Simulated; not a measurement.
# Ba2Br2Cl2, r2SCAN: a self-consistent calculation at fixed positions

Program: an electronic-structure code (development build), plane waves with its own PAW datasets. The cell is a known structure type with other elements put in, then strained and with its atoms displaced. It was generated, and needn't be a real material.

## Input

Lengths are in Å, energies in eV and positions fractional. Keys for the starting density, mixing and convergence are left out.

```yaml
crystal:
  lattice:
    - [4.713205, -0.030685, 0.120516]
    - [-0.030685, 4.785488, 0.04295]
    - [0.198926, 0.070894, 7.970009]
  atoms:
    - { symbol: Ba, position: [0.249439, 0.275286, 0.194805] }
    - { symbol: Ba, position: [0.741302, 0.76729, 0.803074] }
    - { symbol: Br, position: [0.255784, 0.269029, 0.656805] }
    - { symbol: Br, position: [0.750977, 0.735675, 0.353683] }
    - { symbol: Cl, position: [0.744738, 0.251732, 0.001174] }
    - { symbol: Cl, position: [0.223401, 0.755172, 0.990702] }
kpoints:
  mp_grid: { grid: [4, 4, 3], shift: [0.5, 0.0, 0.0] }
magnetization:
  spin_polarized: false
scf:
  occupations: { method: fermi_dirac }
  lower_state_search: "off"
hamiltonian:
  pseudopotentials: { kind: paw }
  xc: r2scan
basis:
  ecutwfc: 500
```

## Result

- Free energy: -19696.8405 eV per cell, -3282.8067 eV per atom (its zero depends on the PAW datasets)
- Energy extrapolated to zero smearing: -19696.8405 eV per cell
- Valence electrons: 48
- k-points at the start of the run: 24
- Spin: not polarised

Electrons near each atom are the smooth valence density's integral over a sphere (radii in Å: Ba 1.40, Br 1.40, Cl 1.28). The spheres may overlap, only waves up to 11 Å⁻¹ are summed, and the values aren't ionic charges.

| Atom | Electrons |
|---|---|
| Ba 1 | 7.39 |
| Ba 2 | 7.40 |
| Br 3 | 6.11 |
| Br 4 | 6.11 |
| Cl 5 | 6.40 |
| Cl 6 | 6.40 |

Long-wave Fourier components of the smooth valence density, as its integral over the cell times exp(-iG·r), in electrons:

| h k l | d, Å | Re | Im |
|---|---|---|---|
| 0 0 1 | 7.961 | 11.0 | 0.62 |
| 0 1 0 | 4.785 | -1.27 | 0.06 |
| 1 0 0 | 4.708 | 0.25 | 0.07 |
| 1 0 1 | 4.146 | -1.76 | -0.65 |
| 0 1 1 | 4.135 | -2.44 | 0.92 |
| 0 1 -1 | 4.068 | 3.48 | -1.52 |
| 0 0 2 | 3.981 | -1.19 | 0.57 |
| 1 0 -1 | 3.966 | 2.86 | 0.17 |
| 1 -1 0 | 3.379 | 7.09 | 0.30 |
| 1 1 0 | 3.333 | -6.89 | 1.74 |
| 1 -1 1 | 3.137 | -9.10 | -0.52 |
| 1 1 1 | 3.130 | 8.37 | 0.80 |
| 1 0 2 | 3.119 | -9.37 | 0.46 |
| 0 1 2 | 3.088 | -10.3 | 0.96 |

This state isn't known to be the ground state.
